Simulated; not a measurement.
# V2O2, PBE: a self-consistent calculation at fixed positions

Program: an electronic-structure code (development build), plane waves with its own PAW datasets. The cell is a known structure type with other elements put in, at an estimated volume. It was generated, and needn't be a real material.

## Input

Lengths are in Å, energies in eV and positions fractional. Keys for the starting density, mixing and convergence are left out.

```yaml
crystal:
  lattice:
    - [2.35270242, 2.35270242, 0.0]
    - [-2.35270242, 2.35270242, 0.0]
    - [0.0, 0.0, 4.70540484]
  atoms:
    - { symbol: V, position: [0.0, 0.0, 0.0], spin: 2.0 }
    - { symbol: V, position: [0.5, 0.5, 0.5], spin: 2.0 }
    - { symbol: O, position: [0.5, 0.0, 0.25] }
    - { symbol: O, position: [0.0, 0.5, 0.75] }
kpoints:
  mp_grid: { grid: [5, 5, 4], shift: [0.5, 0.5, 0.0] }
magnetization:
  spin_polarized: true
scf:
  occupations: { method: fermi_dirac, width: 0.0142 }
hamiltonian:
  pseudopotentials: { kind: paw }
  xc: pbe
basis:
  ecutwfc: 420
```

## Result

- Free energy: -6960.9169 eV per cell, -1740.2292 eV per atom (its zero depends on the PAW datasets)
- Energy extrapolated to zero smearing: -6960.9156 eV per cell
- Valence electrons: 38
- k-points at the start of the run: 18
- Spin: collinear
- Total spin moment of the cell: about 4.6 μB

Electrons near each atom are the smooth valence density's integral over a sphere (radii in Å: V 1.40, O 0.95). The spheres may overlap, only waves up to 11 Å⁻¹ are summed, and the values aren't ionic charges. The spin moments are the program's own, from other spheres that don't overlap.

| Atom | Electrons | Spin moment, μB |
|---|---|---|
| V 1 | 12.36 | 1.64 |
| V 2 | 12.36 | 1.64 |
| O 3 | 5.71 | 0.01 |
| O 4 | 5.71 | 0.01 |

Long-wave Fourier components of the smooth valence density, as its integral over the cell times exp(-iG·r), in electrons:

| h k l | d, Å | Re | Im |
|---|---|---|---|
| 0 1 1 | 2.717 | 15.5 | -8.32 |
| 0 1 -1 | 2.717 | 15.5 | 8.32 |
| 1 0 1 | 2.717 | 15.5 | 8.32 |
| 1 0 -1 | 2.717 | 15.5 | -8.32 |
| 0 0 2 | 2.353 | 6.41 | 0.00 |
| 1 1 0 | 2.353 | 6.41 | 0.00 |
| 1 -1 0 | 2.353 | 6.41 | 0.00 |
| 0 2 0 | 1.664 | 13.5 | 0.00 |
| 1 1 2 | 1.664 | 13.5 | 0.00 |
| 1 1 -2 | 1.664 | 13.5 | 0.00 |
| 1 -1 2 | 1.664 | 13.5 | 0.00 |
| 1 -1 -2 | 1.664 | 13.5 | 0.00 |
| 2 0 0 | 1.664 | 13.5 | 0.00 |
| 0 1 3 | 1.419 | 6.80 | 3.06 |

This state isn't known to be the ground state.
